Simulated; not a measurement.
# Pb2Ni2O6, LDA +U: a self-consistent calculation at fixed positions

Program: an electronic-structure code (development build), plane waves with its own PAW datasets. The cell is a known structure type with other elements put in, at an estimated volume. It was generated, and needn't be a real material.

## Input

Lengths are in Å, energies in eV and positions fractional. Keys for the starting density, mixing and convergence are left out.

```yaml
crystal:
  lattice:
    - [3.73393537, 0.0, 4.59076827]
    - [0.0, 3.73393537, 0.0]
    - [3.73393537, 0.0, -4.59076827]
  atoms:
    - { symbol: Pb, position: [0.0, 0.0, 0.0] }
    - { symbol: Pb, position: [0.5, 0.0, 0.5] }
    - { symbol: Ni, position: [0.0334, 0.5, 0.4666], spin: 2.0 }
    - { symbol: Ni, position: [0.5334, 0.5, 0.9666], spin: -2.0 }
    - { symbol: O, position: [0.3551, 0.5, 0.1449] }
    - { symbol: O, position: [0.8551, 0.5, 0.6449] }
    - { symbol: O, position: [0.09445, 0.0, 0.40555] }
    - { symbol: O, position: [0.59445, 0.0, 0.90555] }
    - { symbol: O, position: [0.34445, 0.5, 0.65555] }
    - { symbol: O, position: [0.84445, 0.5, 0.15555] }
kpoints:
  mp_grid: { grid: [3, 5, 3], shift: [0.0, 0.0, 0.0] }
magnetization:
  spin_polarized: true
scf:
  occupations: { method: fermi_dirac }
hamiltonian:
  pseudopotentials: { kind: paw }
  xc: lda
  hubbard:
    projectors: all-electron-ortho-atomic
    sites: [{ species: Ni, l: d, u_eff: 2.49 }]
basis:
  ecutwfc: 420
```

## Result

- Free energy: -38071.5261 eV per cell, -3807.1526 eV per atom (its zero depends on the PAW datasets)
- Energy extrapolated to zero smearing: -38071.4174 eV per cell
- Valence electrons: 100
- k-points at the start of the run: 12
- Spin: collinear
- Total spin moment of the cell: about 0.0 μB

Electrons near each atom are the smooth valence density's integral over a sphere (radii in Å: Pb 1.40, Ni 1.38, O 0.95). The spheres may overlap, only waves up to 11 Å⁻¹ are summed, and the values aren't ionic charges. The spin moments are the program's own, from other spheres that don't overlap.

| Atom | Electrons | Spin moment, μB |
|---|---|---|
| Pb 1 | 11.95 | 0.00 |
| Pb 2 | 11.95 | 0.00 |
| Ni 3 | 18.90 | 1.23 |
| Ni 4 | 18.90 | -1.23 |
| O 5 | 5.58 | -0.44 |
| O 6 | 5.58 | 0.44 |
| O 7 | 5.59 | 0.14 |
| O 8 | 5.59 | -0.14 |
| O 9 | 5.59 | 0.00 |
| O 10 | 5.59 | 0.00 |

Long-wave Fourier components of the smooth valence density, as its integral over the cell times exp(-iG·r), in electrons:

| h k l | d, Å | Re | Im |
|---|---|---|---|
| 1 0 -1 | 4.591 | -13.3 | 22.0 |
| 0 1 0 | 3.734 | -21.1 | 0.00 |
| 1 0 1 | 3.734 | -21.1 | 0.00 |
| 0 0 2 | 2.897 | 36.3 | 2.41 |
| 1 1 -1 | 2.897 | 36.3 | -2.40 |
| 1 -1 -1 | 2.897 | 36.3 | -2.40 |
| 2 0 0 | 2.897 | 36.3 | -2.41 |
| 1 1 1 | 2.640 | 29.9 | 0.00 |
| 1 -1 1 | 2.640 | 29.9 | 0.00 |
| 2 0 -2 | 2.295 | 9.91 | -30.4 |
| 0 1 2 | 2.289 | -3.36 | 10.5 |
| 0 1 -2 | 2.289 | -3.36 | -10.5 |
| 2 1 0 | 2.289 | -3.36 | -10.5 |
| 2 -1 0 | 2.289 | -3.36 | -10.5 |

This state isn't known to be the ground state.
